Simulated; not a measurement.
# CdSc, a composed functional: a self-consistent calculation at fixed positions

Program: an electronic-structure code (development build), plane waves with its own PAW datasets. The cell is a known structure type with other elements put in, at an estimated volume. It was generated, and needn't be a real material.

## Input

Lengths are in Å, energies in eV and positions fractional. Keys for the starting density, mixing and convergence are left out.

```yaml
crystal:
  lattice:
    - [3.624664, 0.0, 0.0]
    - [0.0, 3.624664, 0.0]
    - [0.0, 0.0, 3.624664]
  atoms:
    - { symbol: Cd, position: [0.5, 0.5, 0.5] }
    - { symbol: Sc, position: [0.0, 0.0, 0.0] }
kpoints:
  mp_grid: { grid: [5, 5, 5], shift: [0.0, 0.0, 0.0] }
magnetization:
  spin_polarized: false
scf:
  occupations: { method: gaussian, width: 0.0194 }
  lower_state_search: "off"
hamiltonian:
  pseudopotentials: { kind: paw }
  xc: { exchange: rpbe, correlation: lda }
basis:
  ecutwfc: 420
```

## Result

- Free energy: -10479.9588 eV per cell, -5239.9794 eV per atom (its zero depends on the PAW datasets)
- Energy extrapolated to zero smearing: -10479.9587 eV per cell
- Valence electrons: 31
- k-points at the start of the run: 10
- Spin: not polarised

Electrons near each atom are the smooth valence density's integral over a sphere (radii in Å: Cd 1.40, Sc 1.40). The spheres may overlap, only waves up to 11 Å⁻¹ are summed, and the values aren't ionic charges.

| Atom | Electrons |
|---|---|
| Cd 1 | 18.83 |
| Sc 2 | 9.39 |

Long-wave Fourier components of the smooth valence density, as its integral over the cell times exp(-iG·r), in electrons:

| h k l | d, Å | Re | Im |
|---|---|---|---|
| 0 0 1 | 3.625 | -7.84 | 0.00 |
| 0 1 0 | 3.625 | -7.84 | 0.00 |
| 1 0 0 | 3.625 | -7.84 | 0.00 |
| 0 1 1 | 2.563 | 17.4 | 0.00 |
| 0 1 -1 | 2.563 | 17.4 | 0.00 |
| 1 0 1 | 2.563 | 17.4 | 0.00 |
| 1 0 -1 | 2.563 | 17.4 | 0.00 |
| 1 1 0 | 2.563 | 17.4 | 0.00 |
| 1 -1 0 | 2.563 | 17.4 | 0.00 |
| 1 1 1 | 2.093 | -5.29 | 0.00 |
| 1 1 -1 | 2.093 | -5.29 | 0.00 |
| 1 -1 1 | 2.093 | -5.29 | 0.00 |
| 1 -1 -1 | 2.093 | -5.29 | 0.00 |
| 0 0 2 | 1.812 | 11.7 | 0.00 |

This state isn't known to be the ground state.
